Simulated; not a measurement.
# BiAgCs2Br6, a composed functional: a self-consistent calculation at fixed positions

Program: an electronic-structure code (development build), plane waves with its own PAW datasets. The cell is a slab in vacuum. It was generated, and needn't be a real material.

## Input

Lengths are in Å, energies in eV and positions fractional. Keys for the starting density, mixing and convergence are left out.

```yaml
crystal:
  lattice:
    - [7.998564, 0.0, 0.0]
    - [3.935972, -6.911318, 0.0]
    - [0.0, 0.0, 13.751725]
  atoms:
    - { symbol: Bi, position: [0.311515, 0.283776, 0.414524] }
    - { symbol: Ag, position: [0.619616, 0.622943, 0.182576] }
    - { symbol: Cs, position: [0.293141, 0.287566, 0.049212] }
    - { symbol: Cs, position: [0.969221, 0.951769, 0.298447] }
    - { symbol: Br, position: [0.296198, 0.788167, 0.06424] }
    - { symbol: Br, position: [0.793669, 0.795718, 0.052373] }
    - { symbol: Br, position: [0.956742, 0.470501, 0.303159] }
    - { symbol: Br, position: [0.476267, 0.444091, 0.295117] }
    - { symbol: Br, position: [0.786149, 0.301549, 0.062416] }
    - { symbol: Br, position: [0.449675, 0.951921, 0.30671] }
kpoints:
  mp_grid: { grid: [3, 3, 1], shift: [0.0, 0.5, 0.0] }
magnetization:
  spin_polarized: false
scf:
  occupations: { method: fermi_dirac, width: 0.1386 }
  lower_state_search: "off"
hamiltonian:
  pseudopotentials: { kind: paw }
  xc: { exchange: r2scan, correlation: pbe }
basis:
  ecutwfc: 500
```

## Result

- Free energy: -48147.3536 eV per cell, -4814.7354 eV per atom (its zero depends on the PAW datasets)
- Energy extrapolated to zero smearing: -48147.2198 eV per cell
- Valence electrons: 94
- k-points at the start of the run: 5
- Spin: not polarised

Electrons near each atom are the smooth valence density's integral over a sphere (radii in Å: Bi 1.40, Ag 1.40, Cs 1.40, Br 1.40). The spheres may overlap, only waves up to 11 Å⁻¹ are summed, and the values aren't ionic charges.

| Atom | Electrons |
|---|---|
| Bi 1 | 12.60 |
| Ag 2 | 17.84 |
| Cs 3 | 6.68 |
| Cs 4 | 6.68 |
| Br 5 | 6.04 |
| Br 6 | 6.02 |
| Br 7 | 6.04 |
| Br 8 | 6.07 |
| Br 9 | 6.04 |
| Br 10 | 6.07 |

Long-wave Fourier components of the smooth valence density, as its integral over the cell times exp(-iG·r), in electrons:

| h k l | d, Å | Re | Im |
|---|---|---|---|
| 0 0 1 | 13.752 | 13.7 | -61.5 |
| 1 0 0 | 6.950 | -17.1 | -0.37 |
| 0 1 0 | 6.911 | -14.7 | -0.34 |
| 1 1 0 | 6.896 | -9.38 | -9.79 |
| 0 0 2 | 6.876 | -6.31 | -3.37 |
| 1 0 1 | 6.203 | 2.90 | 27.0 |
| 1 0 -1 | 6.203 | -6.44 | 1.03 |
| 0 1 1 | 6.175 | 1.65 | 26.2 |
| 0 1 -1 | 6.175 | -8.51 | 2.44 |
| 1 1 1 | 6.164 | -3.62 | -9.24 |
| 1 1 -1 | 6.164 | 20.5 | -15.1 |
| 1 0 2 | 4.888 | 21.8 | -6.96 |
| 1 0 -2 | 4.888 | -12.3 | -18.1 |
| 0 1 2 | 4.875 | 23.5 | -6.25 |

This state isn't known to be the ground state.
